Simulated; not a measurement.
# Zn2Bi2Lu, a composed functional: a self-consistent calculation at fixed positions

Program: an electronic-structure code (development build), plane waves with its own PAW datasets. The cell is a known structure type with other elements put in, then strained and with its atoms displaced. It was generated, and needn't be a real material.

## Input

Lengths are in Å, energies in eV and positions fractional. Keys for the starting density, mixing and convergence are left out.

```yaml
crystal:
  lattice:
    - [2.123863, 3.939842, 0.064539]
    - [-2.330937, 4.059397, -0.075763]
    - [0.234497, -0.010831, 7.572167]
  atoms:
    - { symbol: Zn, position: [0.297905, 0.352588, 0.642109] }
    - { symbol: Zn, position: [0.660454, 0.686792, 0.362882] }
    - { symbol: Bi, position: [0.327765, 0.348838, 0.263016] }
    - { symbol: Bi, position: [0.673378, 0.686702, 0.744469] }
    - { symbol: Lu, position: [0.995458, 0.008533, 0.997352] }
kpoints:
  mp_grid: { grid: [5, 5, 3], shift: [0.5, 0.0, 0.0] }
magnetization:
  spin_polarized: false
scf:
  occupations: { method: fermi_dirac, width: 0.0283 }
  lower_state_search: "off"
hamiltonian:
  pseudopotentials: { kind: paw }
  xc: { exchange: rpbe, correlation: lda }
basis:
  ecutwfc: 420
```

## Result

- Free energy: -46563.6608 eV per cell, -9312.7322 eV per atom (its zero depends on the PAW datasets)
- Energy extrapolated to zero smearing: -46563.6570 eV per cell
- Valence electrons: 79
- k-points at the start of the run: 38
- Spin: not polarised

Electrons near each atom are the smooth valence density's integral over a sphere (radii in Å: Zn 1.40, Bi 1.40, Lu 1.40). The spheres may overlap, only waves up to 11 Å⁻¹ are summed, and the values aren't ionic charges.

| Atom | Electrons |
|---|---|
| Zn 1 | 11.27 |
| Zn 2 | 11.22 |
| Bi 3 | 13.07 |
| Bi 4 | 13.11 |
| Lu 5 | 22.75 |

Long-wave Fourier components of the smooth valence density, as its integral over the cell times exp(-iG·r), in electrons:

| h k l | d, Å | Re | Im |
|---|---|---|---|
| 0 0 1 | 7.561 | 7.24 | 0.64 |
| 1 1 0 | 3.995 | -2.64 | 0.72 |
| 0 1 0 | 3.973 | 0.17 | 1.25 |
| 1 0 0 | 3.800 | 2.11 | -0.44 |
| 0 0 2 | 3.780 | -3.79 | 1.68 |
| 0 1 -1 | 3.601 | 29.3 | -2.12 |
| 1 1 -1 | 3.533 | 21.9 | 1.02 |
| 1 1 1 | 3.532 | 29.9 | -2.34 |
| 1 0 1 | 3.470 | 20.2 | 3.28 |
| 0 1 1 | 3.439 | 20.8 | -1.08 |
| 1 0 -1 | 3.325 | 26.5 | -0.59 |
| 0 1 -2 | 2.819 | 37.5 | -3.23 |
| 1 0 2 | 2.754 | 11.3 | -0.71 |
| 1 1 -2 | 2.747 | 14.2 | -2.00 |

This state isn't known to be the ground state.
